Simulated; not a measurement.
# Ge4Se4, PBE: a self-consistent calculation at fixed positions

Program: an electronic-structure code (development build), plane waves with its own PAW datasets. The cell matches entry 9008783 of the Crystallography Open Database, at 0.980 times its volume per atom.

## Input

Lengths are in Å, energies in eV and positions fractional. Keys for the starting density, mixing and convergence are left out.

```yaml
crystal:
  lattice:
    - [4.370017, 0.0, 0.0]
    - [0.0, 10.74627, 0.0]
    - [0.0, 0.0, 3.823765]
  atoms:
    - { symbol: Ge, position: [0.111, 0.121, 0.25] }
    - { symbol: Ge, position: [0.889, 0.879, 0.75] }
    - { symbol: Ge, position: [0.611, 0.379, 0.75] }
    - { symbol: Ge, position: [0.389, 0.621, 0.25] }
    - { symbol: Se, position: [0.5, 0.854, 0.25] }
    - { symbol: Se, position: [0.5, 0.146, 0.75] }
    - { symbol: Se, position: [0.0, 0.646, 0.75] }
    - { symbol: Se, position: [0.0, 0.354, 0.25] }
kpoints:
  mp_grid: { grid: [4, 2, 5], shift: [0.0, 0.5, 0.0] }
magnetization:
  spin_polarized: false
scf:
  occupations: { method: methfessel_paxton, width: 0.1727 }
  lower_state_search: "off"
hamiltonian:
  pseudopotentials: { kind: paw }
  xc: pbe
basis:
  ecutwfc: 420
```

## Result

- Free energy: -39058.0176 eV per cell, -4882.2522 eV per atom (its zero depends on the PAW datasets)
- Energy extrapolated to zero smearing: -39058.0176 eV per cell
- Valence electrons: 120
- k-points at the start of the run: 9
- Spin: not polarised

Electrons near each atom are the smooth valence density's integral over a sphere (radii in Å: Ge 1.40, Se 1.40). The spheres may overlap, only waves up to 11 Å⁻¹ are summed, and the values aren't ionic charges.

| Atom | Electrons |
|---|---|
| Ge 1 | 12.69 |
| Ge 2 | 12.69 |
| Ge 3 | 12.69 |
| Ge 4 | 12.69 |
| Se 5 | 15.09 |
| Se 6 | 15.09 |
| Se 7 | 15.09 |
| Se 8 | 15.09 |

Long-wave Fourier components of the smooth valence density, as its integral over the cell times exp(-iG·r), in electrons:

| h k l | d, Å | Re | Im |
|---|---|---|---|
| 0 2 0 | 5.373 | -12.0 | 0.00 |
| 1 1 0 | 4.048 | -6.29 | 0.00 |
| 1 -1 0 | 4.048 | -6.29 | 0.00 |
| 1 2 0 | 3.390 | -26.2 | 0.00 |
| 1 -2 0 | 3.390 | 26.2 | 0.00 |
| 0 2 1 | 3.115 | 3.86 | 0.00 |
| 0 2 -1 | 3.115 | -3.86 | 0.00 |
| 1 0 1 | 2.878 | -24.0 | 0.00 |
| 1 0 -1 | 2.878 | 24.0 | 0.00 |
| 1 1 1 | 2.780 | -52.3 | 0.00 |
| 1 1 -1 | 2.780 | 52.3 | 0.00 |
| 1 -1 1 | 2.780 | 52.3 | 0.00 |
| 1 -1 -1 | 2.780 | -52.3 | 0.00 |
| 1 3 0 | 2.770 | 20.0 | 0.00 |

This state isn't known to be the ground state.
